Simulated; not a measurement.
# Ni2Cr2O8, PBE +U: a self-consistent calculation at fixed positions

Program: an electronic-structure code (development build), plane waves with its own PAW datasets. The cell matches entry 1008105 of the Crystallography Open Database, at 1.006 times its volume per atom.

## Input

Lengths are in Å, energies in eV and positions fractional. Keys for the starting density, mixing and convergence are left out.

```yaml
crystal:
  lattice:
    - [2.74726765, 4.1178957, 0.0]
    - [2.74726765, -4.1178957, 0.0]
    - [0.0, 0.0, -6.13877056]
  atoms:
    - { symbol: Ni, position: [0.0, 0.0, 0.0] }
    - { symbol: Ni, position: [0.0, 0.0, 0.5] }
    - { symbol: Cr, position: [0.35, 0.65, 0.75] }
    - { symbol: Cr, position: [0.65, 0.35, 0.25] }
    - { symbol: O, position: [0.239, 0.761, 0.964] }
    - { symbol: O, position: [0.761, 0.239, 0.464] }
    - { symbol: O, position: [0.761, 0.239, 0.036] }
    - { symbol: O, position: [0.239, 0.761, 0.536] }
    - { symbol: O, position: [0.737, 0.799, 0.75] }
    - { symbol: O, position: [0.263, 0.201, 0.25] }
    - { symbol: O, position: [0.799, 0.737, 0.25] }
    - { symbol: O, position: [0.201, 0.263, 0.75] }
kpoints:
  mp_grid: { grid: [4, 4, 3], shift: [0.0, 0.0, 0.0] }
magnetization:
  spin_polarized: true
scf:
  occupations: { method: fermi_dirac }
hamiltonian:
  pseudopotentials: { kind: paw }
  xc: pbe
  hubbard:
    projectors: all-electron-ortho-atomic
    sites:
      - { species: Cr, l: d, u_eff: 4.83 }
      - { species: Ni, l: d, u_eff: 4.7 }
basis:
  ecutwfc: 420
```

## Result

- Free energy: -22957.5072 eV per cell, -1913.1256 eV per atom (its zero depends on the PAW datasets)
- Energy extrapolated to zero smearing: -22957.5071 eV per cell
- Valence electrons: 112
- k-points at the start of the run: 26 (the crystal's symmetry wasn't imposed)
- Spin: collinear
- Total spin moment of the cell: about 0.0 μB

Electrons near each atom are the smooth valence density's integral over a sphere (radii in Å: Ni 1.38, Cr 1.40, O 0.95). The spheres may overlap, only waves up to 11 Å⁻¹ are summed, and the values aren't ionic charges. The spin moments are the program's own, from other spheres that don't overlap.

| Atom | Electrons | Spin moment, μB |
|---|---|---|
| Ni 1 | 17.89 | -1.60 |
| Ni 2 | 17.89 | 1.60 |
| Cr 3 | 16.36 | 0.00 |
| Cr 4 | 16.36 | 0.00 |
| O 5 | 5.73 | -0.01 |
| O 6 | 5.73 | 0.01 |
| O 7 | 5.73 | -0.01 |
| O 8 | 5.73 | 0.01 |
| O 9 | 5.69 | 0.00 |
| O 10 | 5.69 | 0.00 |
| O 11 | 5.69 | 0.00 |
| O 12 | 5.69 | 0.00 |

Long-wave Fourier components of the smooth valence density, as its integral over the cell times exp(-iG·r), in electrons:

| h k l | d, Å | Re | Im |
|---|---|---|---|
| 0 1 0 | 4.571 | 21.6 | 0.00 |
| 1 0 0 | 4.571 | 21.6 | 0.00 |
| 1 -1 0 | 4.118 | 22.2 | 0.00 |
| 0 1 1 | 3.666 | -20.5 | 0.00 |
| 0 1 -1 | 3.666 | 20.5 | 0.00 |
| 1 0 1 | 3.666 | 20.5 | 0.00 |
| 1 0 -1 | 3.666 | -20.5 | 0.00 |
| 1 -1 1 | 3.420 | -25.4 | 0.00 |
| 1 -1 -1 | 3.420 | 25.4 | 0.00 |
| 0 0 2 | 3.069 | 6.50 | 0.00 |
| 1 1 0 | 2.747 | 43.1 | 0.00 |
| 0 1 2 | 2.548 | 33.6 | 0.00 |
| 0 1 -2 | 2.548 | 33.6 | 0.00 |
| 1 0 2 | 2.548 | 33.6 | 0.00 |

This state isn't known to be the ground state.
